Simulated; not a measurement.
# Ir2PdO3, PBE +U: a self-consistent calculation at fixed positions

Program: an electronic-structure code (development build), plane waves with its own PAW datasets. The cell is a known structure type with other elements put in, then strained and with its atoms displaced. It was generated, and needn't be a real material.

## Input

Lengths are in Å, energies in eV and positions fractional. Keys for the starting density, mixing and convergence are left out.

```yaml
crystal:
  lattice:
    - [-0.005662, -0.017651, 3.264859]
    - [-0.00425, -3.432727, 0.018773]
    - [5.59806, 1.732134, -1.651656]
  atoms:
    - { symbol: Ir, position: [0.36756, 0.340732, 0.715634], spin: 1, spin_axis: [1.0, 0.0, 0.0] }
    - { symbol: Ir, position: [0.651872, 0.658564, 0.287846], spin: 1, spin_axis: [-0.5, 0.86602, 0.0] }
    - { symbol: Pd, position: [0.008342, 0.018847, 0.9985], spin: 1, spin_axis: [-0.49999, -0.86603, 0.0] }
    - { symbol: O, position: [0.003886, 0.559003, 0.015341] }
    - { symbol: O, position: [0.153944, 0.16502, 0.298685] }
    - { symbol: O, position: [0.861272, 0.890413, 0.709659] }
kpoints:
  mp_grid: { grid: [6, 6, 3], shift: [0.0, 0.0, 0.5] }
magnetization:
  noncollinear: true
  spin_orbit: false
scf:
  occupations: { method: fermi_dirac }
hamiltonian:
  pseudopotentials: { kind: paw }
  xc: pbe
  hubbard:
    projectors: all-electron-ortho-atomic
    sites: [{ species: Ir, l: d, u_eff: 3.46 }]
basis:
  ecutwfc: 420
```

## Result

- Free energy: -32521.4846 eV per cell, -5420.2474 eV per atom (its zero depends on the PAW datasets)
- Energy extrapolated to zero smearing: -32521.4325 eV per cell
- Valence electrons: 70
- k-points at the start of the run: 108
- Spin: spinor wavefunctions
- Total spin moment of the cell: about (-1.0, 0.8, 0.0) μB

Electrons near each atom are the smooth valence density's integral over a sphere (radii in Å: Ir 1.40, Pd 1.40, O 0.95). The spheres may overlap, only waves up to 11 Å⁻¹ are summed, and the values aren't ionic charges. The spin moments are the program's own, under a smooth weight round each atom that overlaps its neighbours', so an atom can show some of a neighbour's spin and they needn't add up to the total.

| Atom | Electrons | Spin moment (x, y, z), μB |
|---|---|---|
| Ir 1 | 15.82 | 0.80, -0.67, 0.00 |
| Ir 2 | 15.69 | -1.35, 1.14, 0.00 |
| Pd 3 | 20.85 | -0.10, 0.08, 0.00 |
| O 4 | 6.21 | -0.14, 0.12, 0.00 |
| O 5 | 5.89 | -0.20, 0.17, 0.00 |
| O 6 | 5.97 | -0.04, 0.03, 0.00 |

Eigenvalues of the Hubbard occupation matrices (spin and orbital together):

- Ir 1 5d: 0.18 0.21 0.79 0.92 0.94 0.96 0.96 0.96 0.97 0.98
- Ir 2 5d: 0.23 0.27 0.28 0.95 0.96 0.97 0.98 0.98 0.98 0.99

Long-wave Fourier components of the smooth valence density, as its integral over the cell times exp(-iG·r), in electrons:

| h k l | d, Å | Re | Im |
|---|---|---|---|
| 0 0 1 | 5.593 | 11.5 | -0.19 |
| 0 1 -1 | 3.284 | -2.17 | -1.19 |
| 0 1 0 | 3.279 | 2.21 | -1.00 |
| 1 0 -1 | 3.137 | 8.84 | 0.16 |
| 1 0 0 | 3.131 | 8.75 | -0.25 |
| 0 0 2 | 2.796 | -8.67 | 0.10 |
| 0 1 -2 | 2.529 | 12.8 | 0.55 |
| 0 1 1 | 2.522 | 15.1 | 1.95 |
| 1 0 -2 | 2.461 | 20.6 | -0.61 |
| 1 0 1 | 2.452 | 20.5 | -1.43 |
| 1 1 -1 | 2.379 | 27.8 | -2.70 |
| 1 -1 0 | 2.353 | 27.7 | -0.70 |
| 1 1 -2 | 2.192 | 0.91 | -0.44 |
| 1 1 0 | 2.186 | -0.49 | 0.48 |

This state isn't known to be the ground state.
